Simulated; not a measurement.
# Ba2InO6, a composed functional: a self-consistent calculation at fixed positions

Program: an electronic-structure code (development build), plane waves with its own PAW datasets. The cell is a crystal's, with a point defect. It was generated, and needn't be a real material.

## Input

Lengths are in Å, energies in eV and positions fractional. Keys for the starting density, mixing and convergence are left out.

```yaml
crystal:
  lattice:
    - [0.047862, 4.342251, 4.261538]
    - [4.432358, -0.005806, 4.315206]
    - [4.440134, 4.403695, -0.013582]
  atoms:
    - { symbol: Ba, position: [0.272035, 0.226604, 0.239123] }
    - { symbol: Ba, position: [0.706787, 0.75624, 0.772376] }
    - { symbol: In, position: [0.472066, 0.485286, 0.530904] }
    - { symbol: O, position: [0.739783, 0.285749, 0.230454] }
    - { symbol: O, position: [0.248409, 0.728923, 0.261109] }
    - { symbol: O, position: [0.243119, 0.771879, 0.738885] }
    - { symbol: O, position: [0.708434, 0.255476, 0.735743] }
    - { symbol: O, position: [0.285648, 0.248225, 0.685338] }
    - { symbol: O, position: [0.717545, 0.752886, 0.229241] }
kpoints:
  mp_grid: { grid: [4, 4, 4], shift: [0.5, 0.0, 0.0] }
magnetization:
  spin_polarized: false
scf:
  occupations: { method: fermi_dirac }
  lower_state_search: "off"
hamiltonian:
  pseudopotentials: { kind: paw }
  xc: { exchange: r2scan, correlation: pbe }
basis:
  ecutwfc: 500
```

## Result

- Free energy: -20943.3973 eV per cell, -2327.0441 eV per atom (its zero depends on the PAW datasets)
- Energy extrapolated to zero smearing: -20943.1609 eV per cell
- Valence electrons: 69
- k-points at the start of the run: 32
- Spin: not polarised

Electrons near each atom are the smooth valence density's integral over a sphere (radii in Å: Ba 1.40, In 1.40, O 0.95). The spheres may overlap, only waves up to 11 Å⁻¹ are summed, and the values aren't ionic charges.

| Atom | Electrons |
|---|---|
| Ba 1 | 7.29 |
| Ba 2 | 7.30 |
| In 3 | 12.11 |
| O 4 | 5.40 |
| O 5 | 5.41 |
| O 6 | 5.42 |
| O 7 | 5.54 |
| O 8 | 5.58 |
| O 9 | 5.39 |

Long-wave Fourier components of the smooth valence density, as its integral over the cell times exp(-iG·r), in electrons:

| h k l | d, Å | Re | Im |
|---|---|---|---|
| 0 0 1 | 5.066 | -10.7 | 1.61 |
| 0 1 0 | 5.056 | -10.1 | -0.87 |
| 1 1 1 | 5.045 | -12.0 | -1.15 |
| 1 0 0 | 4.972 | -16.3 | -2.11 |
| 0 1 1 | 4.412 | 8.58 | 3.15 |
| 1 0 1 | 4.375 | 8.72 | 2.27 |
| 1 1 0 | 4.295 | 8.68 | 1.91 |
| 1 1 2 | 3.127 | 4.96 | 1.56 |
| 1 2 1 | 3.092 | 5.76 | 4.08 |
| 0 1 -1 | 3.089 | 5.53 | 2.41 |
| 1 -1 0 | 3.087 | 5.63 | -2.24 |
| 1 0 -1 | 3.063 | 5.58 | 7.36 |
| 2 1 1 | 3.041 | 6.37 | -1.87 |
| 1 2 2 | 2.664 | -5.78 | 0.36 |

This state isn't known to be the ground state.
